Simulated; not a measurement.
# Ti10Rh2Sb4, a composed functional: a self-consistent calculation at fixed positions

Program: an electronic-structure code (development build), plane waves with its own PAW datasets. The cell matches entry 1531573 of the Crystallography Open Database, at 1.032 times its volume per atom.

## Input

Lengths are in Å, energies in eV and positions fractional. Keys for the starting density, mixing and convergence are left out.

```yaml
crystal:
  lattice:
    - [0.0, 0.0, 5.369159]
    - [5.297422, -5.297422, 2.684579]
    - [5.297422, 5.297422, -2.684579]
  atoms:
    - { symbol: Ti, position: [0.2105, 0.8587, 0.2797] }
    - { symbol: Ti, position: [0.0692, 0.7203, 0.8587] }
    - { symbol: Ti, position: [0.7895, 0.1413, 0.7203] }
    - { symbol: Ti, position: [0.9308, 0.2797, 0.1413] }
    - { symbol: Ti, position: [0.2895, 0.2797, 0.8587] }
    - { symbol: Ti, position: [0.4308, 0.8587, 0.7203] }
    - { symbol: Ti, position: [0.7105, 0.7203, 0.1413] }
    - { symbol: Ti, position: [0.5692, 0.1413, 0.2797] }
    - { symbol: Ti, position: [0.75, 0.5, 0.5] }
    - { symbol: Ti, position: [0.25, 0.5, 0.5] }
    - { symbol: Rh, position: [0.25, 0.0, 0.0] }
    - { symbol: Rh, position: [0.75, 0.0, 0.0] }
    - { symbol: Sb, position: [0.6635, 0.5, 0.827] }
    - { symbol: Sb, position: [0.1635, 0.173, 0.5] }
    - { symbol: Sb, position: [0.3365, 0.5, 0.173] }
    - { symbol: Sb, position: [0.8365, 0.827, 0.5] }
kpoints:
  mp_grid: { grid: [4, 3, 3], shift: [0.5, 0.0, 0.0] }
magnetization:
  spin_polarized: false
scf:
  occupations: { method: fermi_dirac, width: 0.0337 }
  lower_state_search: "off"
hamiltonian:
  pseudopotentials: { kind: paw }
  xc: { exchange: slater, correlation: pbe }
basis:
  ecutwfc: 420
```

## Result

- Free energy: -61850.7393 eV per cell, -3865.6712 eV per atom (its zero depends on the PAW datasets)
- Energy extrapolated to zero smearing: -61850.6954 eV per cell
- Valence electrons: 214
- k-points at the start of the run: 12
- Spin: not polarised

Electrons near each atom are the smooth valence density's integral over a sphere (radii in Å: Ti 1.40, Rh 1.40, Sb 1.40). The spheres may overlap, only waves up to 11 Å⁻¹ are summed, and the values aren't ionic charges.

| Atom | Electrons |
|---|---|
| Ti 1 | 10.78 |
| Ti 2 | 10.78 |
| Ti 3 | 10.78 |
| Ti 4 | 10.78 |
| Ti 5 | 10.78 |
| Ti 6 | 10.78 |
| Ti 7 | 10.78 |
| Ti 8 | 10.78 |
| Ti 9 | 10.94 |
| Ti 10 | 10.94 |
| Rh 11 | 16.41 |
| Rh 12 | 16.41 |
| Sb 13 | 13.31 |
| Sb 14 | 13.31 |
| Sb 15 | 13.31 |
| Sb 16 | 13.31 |

Long-wave Fourier components of the smooth valence density, as its integral over the cell times exp(-iG·r), in electrons:

| h k l | d, Å | Re | Im |
|---|---|---|---|
| 0 0 1 | 7.492 | 14.5 | 0.00 |
| 0 1 0 | 7.492 | 14.5 | 0.00 |
| 0 1 -1 | 5.297 | 16.9 | 0.00 |
| 0 1 1 | 5.297 | 16.9 | 0.00 |
| 0 0 2 | 3.746 | 12.5 | 0.00 |
| 0 2 0 | 3.746 | 12.5 | 0.00 |
| 1 1 -2 | 3.553 | -12.8 | 0.00 |
| 1 0 1 | 3.553 | -12.8 | 0.00 |
| 1 0 -2 | 3.553 | 12.8 | 0.00 |
| 1 2 -1 | 3.553 | 12.8 | 0.00 |
| 1 1 1 | 3.553 | 12.8 | 0.00 |
| 1 2 0 | 3.553 | -12.8 | 0.00 |
| 1 -1 0 | 3.553 | 12.8 | 0.00 |
| 1 -1 -1 | 3.553 | -12.8 | 0.00 |

This state isn't known to be the ground state.
